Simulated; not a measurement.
# CdBa2, PBE: a self-consistent calculation at fixed positions

Program: an electronic-structure code (development build), plane waves with its own PAW datasets. The cell matches entry 1542138 of the Crystallography Open Database, at 1.033 times its volume per atom.

## Input

Lengths are in Å, energies in eV and positions fractional. Keys for the starting density, mixing and convergence are left out.

```yaml
crystal:
  lattice:
    - [0.0, 4.31836, 0.0]
    - [4.31836, 0.0, 0.0]
    - [2.15918, 2.15918, -7.682475]
  atoms:
    - { symbol: Cd, position: [0.0, 0.0, 0.0] }
    - { symbol: Ba, position: [0.37, 0.37, 0.26] }
    - { symbol: Ba, position: [0.63, 0.63, 0.74] }
kpoints:
  mp_grid: { grid: [4, 4, 3], shift: [0.5, 0.5, 0.0] }
magnetization:
  spin_polarized: false
scf:
  occupations: { method: fermi_dirac, width: 0.0236 }
  lower_state_search: "off"
hamiltonian:
  pseudopotentials: { kind: paw }
  xc: pbe
basis:
  ecutwfc: 420
```

## Result

- Free energy: -20154.3049 eV per cell, -6718.1016 eV per atom (its zero depends on the PAW datasets)
- Energy extrapolated to zero smearing: -20154.3028 eV per cell
- Valence electrons: 40
- k-points at the start of the run: 16
- Spin: not polarised

Electrons near each atom are the smooth valence density's integral over a sphere (radii in Å: Cd 1.40, Ba 1.40). The spheres may overlap, only waves up to 11 Å⁻¹ are summed, and the values aren't ionic charges.

| Atom | Electrons |
|---|---|
| Cd 1 | 18.71 |
| Ba 2 | 7.34 |
| Ba 3 | 7.34 |

Long-wave Fourier components of the smooth valence density, as its integral over the cell times exp(-iG·r), in electrons:

| h k l | d, Å | Re | Im |
|---|---|---|---|
| 0 0 1 | 7.683 | 17.8 | 0.00 |
| 0 1 0 | 4.157 | 8.76 | 0.00 |
| 0 1 1 | 4.157 | 8.76 | 0.00 |
| 1 0 0 | 4.157 | 8.76 | 0.00 |
| 1 0 1 | 4.157 | 8.76 | 0.00 |
| 0 0 2 | 3.841 | 5.80 | 0.00 |
| 0 1 2 | 3.301 | 20.4 | 0.00 |
| 0 1 -1 | 3.301 | 20.4 | 0.00 |
| 1 0 2 | 3.301 | 20.4 | 0.00 |
| 1 0 -1 | 3.301 | 20.4 | 0.00 |
| 1 1 1 | 3.054 | 20.6 | 0.00 |
| 1 -1 0 | 3.054 | 20.6 | 0.00 |
| 1 1 0 | 2.838 | 12.4 | 0.00 |
| 1 1 2 | 2.838 | 12.4 | 0.00 |

This state isn't known to be the ground state.
